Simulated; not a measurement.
# Dy2H6O6, a composed functional: a self-consistent calculation at fixed positions

Program: an electronic-structure code (development build), plane waves with its own PAW datasets. The cell is strained, with displaced atoms. It was generated, and needn't be a real material.

## Input

Lengths are in Å, energies in eV and positions fractional. Keys for the starting density, mixing and convergence are left out.

```yaml
crystal:
  lattice:
    - [6.42771, 0.047377, -0.001958]
    - [-3.172825, 5.49359, 0.042585]
    - [-0.001114, 0.027338, 3.653553]
  atoms:
    - { symbol: Dy, position: [0.338081, 0.665871, 0.24678] }
    - { symbol: Dy, position: [0.678594, 0.3374, 0.750136] }
    - { symbol: H, position: [0.289597, 0.15653, 0.246854] }
    - { symbol: H, position: [0.142411, 0.295284, 0.760005] }
    - { symbol: H, position: [0.846828, 0.14308, 0.25068] }
    - { symbol: H, position: [0.707918, 0.859046, 0.738678] }
    - { symbol: H, position: [0.854226, 0.715138, 0.262793] }
    - { symbol: H, position: [0.144192, 0.843448, 0.745307] }
    - { symbol: O, position: [0.401125, 0.313672, 0.247213] }
    - { symbol: O, position: [0.086457, 0.406759, 0.758856] }
    - { symbol: O, position: [0.690038, 0.089878, 0.25412] }
    - { symbol: O, position: [0.609561, 0.683607, 0.780805] }
    - { symbol: O, position: [0.912281, 0.610498, 0.24856] }
    - { symbol: O, position: [0.311816, 0.913933, 0.73977] }
kpoints:
  mp_grid: { grid: [3, 3, 5], shift: [0.5, 0.0, 0.0] }
magnetization:
  spin_polarized: false
scf:
  occupations: { method: fermi_dirac, width: 0.0578 }
  lower_state_search: standard
hamiltonian:
  pseudopotentials: { kind: paw }
  xc: { exchange: r2scan, correlation: pbesol }
basis:
  ecutwfc: 500
```

## Result

- Free energy: -24777.7448 eV per cell, -1769.8389 eV per atom (its zero depends on the PAW datasets)
- Energy extrapolated to zero smearing: -24777.5969 eV per cell
- Valence electrons: 82
- k-points at the start of the run: 23
- Spin: not polarised

Electrons near each atom are the smooth valence density's integral over a sphere (radii in Å: Dy 1.40, H 0.66, O 0.95). The spheres may overlap, only waves up to 11 Å⁻¹ are summed, and the values aren't ionic charges.

| Atom | Electrons |
|---|---|
| Dy 1 | 17.60 |
| Dy 2 | 17.61 |
| H 3 | 1.27 |
| H 4 | 1.14 |
| H 5 | 1.29 |
| H 6 | 1.03 |
| H 7 | 1.23 |
| H 8 | 1.14 |
| O 9 | 5.96 |
| O 10 | 5.93 |
| O 11 | 5.97 |
| O 12 | 5.88 |
| O 13 | 5.95 |
| O 14 | 5.91 |

Long-wave Fourier components of the smooth valence density, as its integral over the cell times exp(-iG·r), in electrons:

| h k l | d, Å | Re | Im |
|---|---|---|---|
| 1 0 0 | 5.590 | -18.3 | 1.22 |
| 1 -1 0 | 5.518 | -19.0 | 0.04 |
| 0 1 0 | 5.516 | -19.8 | 0.54 |
| 0 0 1 | 3.653 | 1.22 | -0.14 |
| 2 -1 0 | 3.214 | 14.9 | -1.71 |
| 1 1 0 | 3.213 | 15.0 | -0.97 |
| 1 -2 0 | 3.172 | 14.1 | -1.22 |
| 1 0 1 | 3.068 | -14.2 | 1.71 |
| 0 1 1 | 3.067 | 12.2 | 0.12 |
| 1 -1 -1 | 3.058 | -12.7 | 2.29 |
| 1 0 -1 | 3.048 | 13.2 | -1.13 |
| 1 -1 1 | 3.035 | 14.5 | -0.44 |
| 0 1 -1 | 3.025 | -14.4 | 1.16 |
| 2 0 0 | 2.795 | -14.3 | 1.33 |

This state isn't known to be the ground state.
